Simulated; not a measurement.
# Bi2CO5, PBE: a self-consistent calculation at fixed positions

Program: an electronic-structure code (development build), plane waves with its own PAW datasets. The cell is strained, with displaced atoms. It was generated, and needn't be a real material.

## Input

Lengths are in Å, energies in eV and positions fractional. Keys for the starting density, mixing and convergence are left out.

```yaml
crystal:
  lattice:
    - [-0.015435, 3.82837, 0.027145]
    - [3.870897, -0.015447, -0.037293]
    - [1.993706, 1.858402, -6.862501]
  atoms:
    - { symbol: Bi, position: [0.999856, 0.978775, 0.004168] }
    - { symbol: Bi, position: [0.678421, 0.677184, 0.639021] }
    - { symbol: C, position: [0.342831, 0.325367, 0.333425] }
    - { symbol: O, position: [0.607987, 0.100263, 0.78949] }
    - { symbol: O, position: [0.09828, 0.605501, 0.787999] }
    - { symbol: O, position: [0.580555, 0.311284, 0.39141] }
    - { symbol: O, position: [0.026778, 0.303739, 0.381667] }
    - { symbol: O, position: [0.447941, 0.453667, 0.115535] }
kpoints:
  mp_grid: { grid: [5, 5, 3], shift: [0.0, 0.5, 0.5] }
magnetization:
  spin_polarized: false
scf:
  occupations: { method: gaussian, width: 0.0286 }
  lower_state_search: "off"
hamiltonian:
  pseudopotentials: { kind: paw }
  xc: pbe
basis:
  ecutwfc: 420
```

## Result

- Free energy: -27873.2157 eV per cell, -3484.1520 eV per atom (its zero depends on the PAW datasets)
- Energy extrapolated to zero smearing: -27873.2157 eV per cell
- Valence electrons: 64
- k-points at the start of the run: 38
- Spin: not polarised

Electrons near each atom are the smooth valence density's integral over a sphere (radii in Å: Bi 1.40, C 1.06, O 0.95). The spheres may overlap, only waves up to 11 Å⁻¹ are summed, and the values aren't ionic charges.

| Atom | Electrons |
|---|---|
| Bi 1 | 12.48 |
| Bi 2 | 12.85 |
| C 3 | 6.93 |
| O 4 | 5.70 |
| O 5 | 5.70 |
| O 6 | 6.39 |
| O 7 | 6.23 |
| O 8 | 5.70 |

Long-wave Fourier components of the smooth valence density, as the integral over the cell of the density times exp(-iG·r), in electrons:

| h k l | d, Å | Re | Im |
|---|---|---|---|
| 0 0 1 | 6.856 | 1.25 | 6.37 |
| 0 1 1 | 3.744 | -3.93 | 6.12 |
| 0 1 0 | 3.706 | -4.26 | -3.24 |
| 1 0 0 | 3.700 | -0.06 | 6.68 |
| 1 0 1 | 3.674 | 0.27 | -6.26 |
| 0 0 2 | 3.428 | -0.27 | 1.98 |
| 0 1 2 | 2.982 | 23.3 | 2.66 |
| 1 0 -1 | 2.955 | 14.1 | -6.37 |
| 0 1 -1 | 2.926 | 22.6 | -0.16 |
| 1 0 2 | 2.915 | 12.9 | 6.35 |
| 1 -1 0 | 2.732 | 10.5 | -1.04 |
| 1 1 1 | 2.711 | 9.75 | 0.20 |
| 1 -1 -1 | 2.559 | 3.10 | 5.90 |
| 1 1 2 | 2.524 | 3.57 | -5.52 |

This state isn't known to be the ground state.
